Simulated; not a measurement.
# MgCl2O2H4, PBE: a self-consistent calculation at fixed positions

Program: an electronic-structure code (development build), plane waves with its own PAW datasets. The cell is strained, with displaced atoms. It was generated, and needn't be a real material.

## Input

Lengths are in Å, energies in eV and positions fractional. Keys for the starting density, mixing and convergence are left out.

```yaml
crystal:
  lattice:
    - [3.706407, 4.228174, 0.017979]
    - [3.748118, -4.264221, 0.021506]
    - [0.554059, -0.001286, -3.553231]
  atoms:
    - { symbol: Mg, position: [0.007178, 0.99909, 0.000629] }
    - { symbol: Cl, position: [0.245492, 0.244272, 0.429145] }
    - { symbol: Cl, position: [0.755173, 0.755699, 0.561705] }
    - { symbol: O, position: [0.232625, 0.760266, 0.993819] }
    - { symbol: O, position: [0.767215, 0.240709, 0.000139] }
    - { symbol: H, position: [0.389676, 0.76826, 0.85454] }
    - { symbol: H, position: [0.22833, 0.604586, 0.148496] }
    - { symbol: H, position: [0.603207, 0.224387, 0.14824] }
    - { symbol: H, position: [0.770692, 0.389599, 0.851792] }
kpoints:
  mp_grid: { grid: [3, 3, 5], shift: [0.0, 0.0, 0.0] }
magnetization:
  spin_polarized: false
scf:
  occupations: { method: fermi_dirac, width: 0.0267 }
  lower_state_search: "off"
hamiltonian:
  pseudopotentials: { kind: paw }
  xc: pbe
basis:
  ecutwfc: 420
```

## Result

- Free energy: -5288.1611 eV per cell, -587.5735 eV per atom (its zero depends on the PAW datasets)
- Energy extrapolated to zero smearing: -5288.1611 eV per cell
- Valence electrons: 40
- k-points at the start of the run: 23
- Spin: not polarised

Electrons near each atom are the smooth valence density's integral over a sphere (radii in Å: Mg 1.40, Cl 1.28, O 0.95, H 0.66). The spheres may overlap, only waves up to 11 Å⁻¹ are summed, and the values aren't ionic charges.

| Atom | Electrons |
|---|---|
| Mg 1 | 9.26 |
| Cl 2 | 6.27 |
| Cl 3 | 6.27 |
| O 4 | 6.03 |
| O 5 | 6.02 |
| H 6 | 1.05 |
| H 7 | 0.98 |
| H 8 | 0.95 |
| H 9 | 1.09 |

Long-wave Fourier components of the smooth valence density, as its integral over the cell times exp(-iG·r), in electrons:

| h k l | d, Å | Re | Im |
|---|---|---|---|
| 0 1 0 | 5.594 | 8.78 | 0.04 |
| 1 0 0 | 5.540 | 9.21 | -0.38 |
| 1 -1 0 | 4.246 | 5.71 | -0.46 |
| 1 1 0 | 3.686 | 9.89 | -0.27 |
| 0 0 1 | 3.556 | 10.8 | -0.08 |
| 0 1 1 | 3.167 | 3.56 | -0.09 |
| 1 0 1 | 3.158 | 4.38 | -0.43 |
| 0 1 -1 | 2.859 | 9.99 | -0.01 |
| 1 0 -1 | 2.851 | 10.1 | -0.40 |
| 0 2 0 | 2.797 | -8.82 | 0.10 |
| 1 1 1 | 2.774 | 22.5 | 0.04 |
| 2 0 0 | 2.770 | -8.57 | -0.60 |
| 1 -1 1 | 2.727 | -7.96 | -0.71 |
| 1 -1 -1 | 2.725 | -7.97 | 0.00 |

This state isn't known to be the ground state.
